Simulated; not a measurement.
# SmP, r2SCAN: a self-consistent calculation at fixed positions

Program: an electronic-structure code (development build), plane waves with its own PAW datasets. The cell is a known structure type with other elements put in, at an estimated volume. It was generated, and needn't be a real material.

## Input

Lengths are in Å, energies in eV and positions fractional. Keys for the starting density, mixing and convergence are left out.

```yaml
crystal:
  lattice:
    - [0.0, 2.921729, 2.921729]
    - [2.921729, 0.0, 2.921729]
    - [2.921729, 2.921729, 0.0]
  atoms:
    - { symbol: Sm, position: [0.0, 0.0, 0.0] }
    - { symbol: P, position: [0.5, 0.5, 0.5] }
kpoints:
  mp_grid: { grid: [5, 5, 5], shift: [0.0, 0.0, 0.0] }
magnetization:
  spin_polarized: false
scf:
  occupations: { method: fermi_dirac }
  lower_state_search: standard
hamiltonian:
  pseudopotentials: { kind: paw }
  xc: r2scan
basis:
  ecutwfc: 500
```

## Result

- Free energy: -9015.5320 eV per cell, -4507.7660 eV per atom (its zero depends on the PAW datasets)
- Energy extrapolated to zero smearing: -9015.4423 eV per cell
- Valence electrons: 21
- k-points at the start of the run: 63 (the crystal's symmetry wasn't imposed)
- Spin: not polarised

Electrons near each atom are the smooth valence density's integral over a sphere (radii in Å: Sm 1.40, P 1.39). The spheres may overlap, only waves up to 11 Å⁻¹ are summed, and the values aren't ionic charges.

| Atom | Electrons |
|---|---|
| Sm 1 | 13.63 |
| P 2 | 4.57 |

Long-wave Fourier components of the smooth valence density, as its integral over the cell times exp(-iG·r), in electrons:

| h k l | d, Å | Re | Im |
|---|---|---|---|
| 0 0 1 | 3.374 | 7.24 | 0.00 |
| 0 1 0 | 3.374 | 7.26 | 0.00 |
| 1 0 0 | 3.374 | 7.24 | 0.00 |
| 1 1 1 | 3.374 | 7.24 | 0.00 |
| 0 1 1 | 2.922 | 10.1 | 0.00 |
| 1 0 1 | 2.922 | 10.1 | 0.00 |
| 1 1 0 | 2.922 | 10.1 | 0.00 |
| 0 1 -1 | 2.066 | 5.72 | 0.00 |
| 1 0 -1 | 2.066 | 5.74 | 0.00 |
| 1 1 2 | 2.066 | 5.74 | 0.00 |
| 1 2 1 | 2.066 | 5.72 | 0.00 |
| 1 -1 0 | 2.066 | 5.72 | 0.00 |
| 2 1 1 | 2.066 | 5.74 | 0.00 |
| 0 1 2 | 1.762 | 4.01 | 0.00 |

This state isn't known to be the ground state.
